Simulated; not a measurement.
# As2, PBE: a self-consistent calculation at fixed positions

Program: an electronic-structure code (development build), plane waves with its own PAW datasets. The cell is a known structure type with other elements put in, then strained and with its atoms displaced. It was generated, and needn't be a real material.

## Input

Lengths are in Å, energies in eV and positions fractional. Keys for the starting density, mixing and convergence are left out.

```yaml
crystal:
  lattice:
    - [0.006912, 2.840017, 2.813652]
    - [2.811409, 0.021174, 2.79939]
    - [2.8234, 2.837747, 0.009183]
  atoms:
    - { symbol: As, position: [0.991626, 0.000326, 0.007249] }
    - { symbol: As, position: [0.255885, 0.238639, 0.259977] }
kpoints:
  mp_grid: { grid: [6, 6, 6], shift: [0.5, 0.0, 0.0] }
magnetization:
  spin_polarized: false
scf:
  occupations: { method: fermi_dirac }
  lower_state_search: "off"
hamiltonian:
  pseudopotentials: { kind: paw }
  xc: pbe
basis:
  ecutwfc: 420
```

## Result

- Free energy: -9711.1106 eV per cell, -4855.5553 eV per atom (its zero depends on the PAW datasets)
- Energy extrapolated to zero smearing: -9711.1023 eV per cell
- Valence electrons: 30
- k-points at the start of the run: 108
- Spin: not polarised

Electrons near each atom are the smooth valence density's integral over a sphere (radii in Å: As 1.40). The spheres may overlap, only waves up to 11 Å⁻¹ are summed, and the values aren't ionic charges.

| Atom | Electrons |
|---|---|
| As 1 | 14.20 |
| As 2 | 14.20 |

Long-wave Fourier components of the smooth valence density, as its integral over the cell times exp(-iG·r), in electrons:

| h k l | d, Å | Re | Im |
|---|---|---|---|
| 1 1 1 | 3.264 | 10.9 | 10.6 |
| 1 0 0 | 3.254 | 10.1 | -9.94 |
| 0 0 1 | 3.250 | 9.87 | -11.0 |
| 0 1 0 | 3.232 | 11.2 | -10.5 |
| 1 0 1 | 2.828 | 0.05 | 1.04 |
| 0 1 1 | 2.814 | -0.01 | -0.55 |
| 1 1 0 | 2.802 | -0.01 | 0.17 |
| 1 1 2 | 2.002 | 14.3 | -0.94 |
| 2 1 1 | 1.999 | 14.3 | -0.05 |
| 1 -1 0 | 1.988 | 14.2 | -0.38 |
| 1 0 -1 | 1.987 | 14.2 | 0.88 |
| 1 2 1 | 1.984 | 14.2 | 0.33 |
| 0 1 -1 | 1.982 | 14.1 | 1.26 |
| 2 1 2 | 1.710 | 5.21 | -5.86 |

This state isn't known to be the ground state.
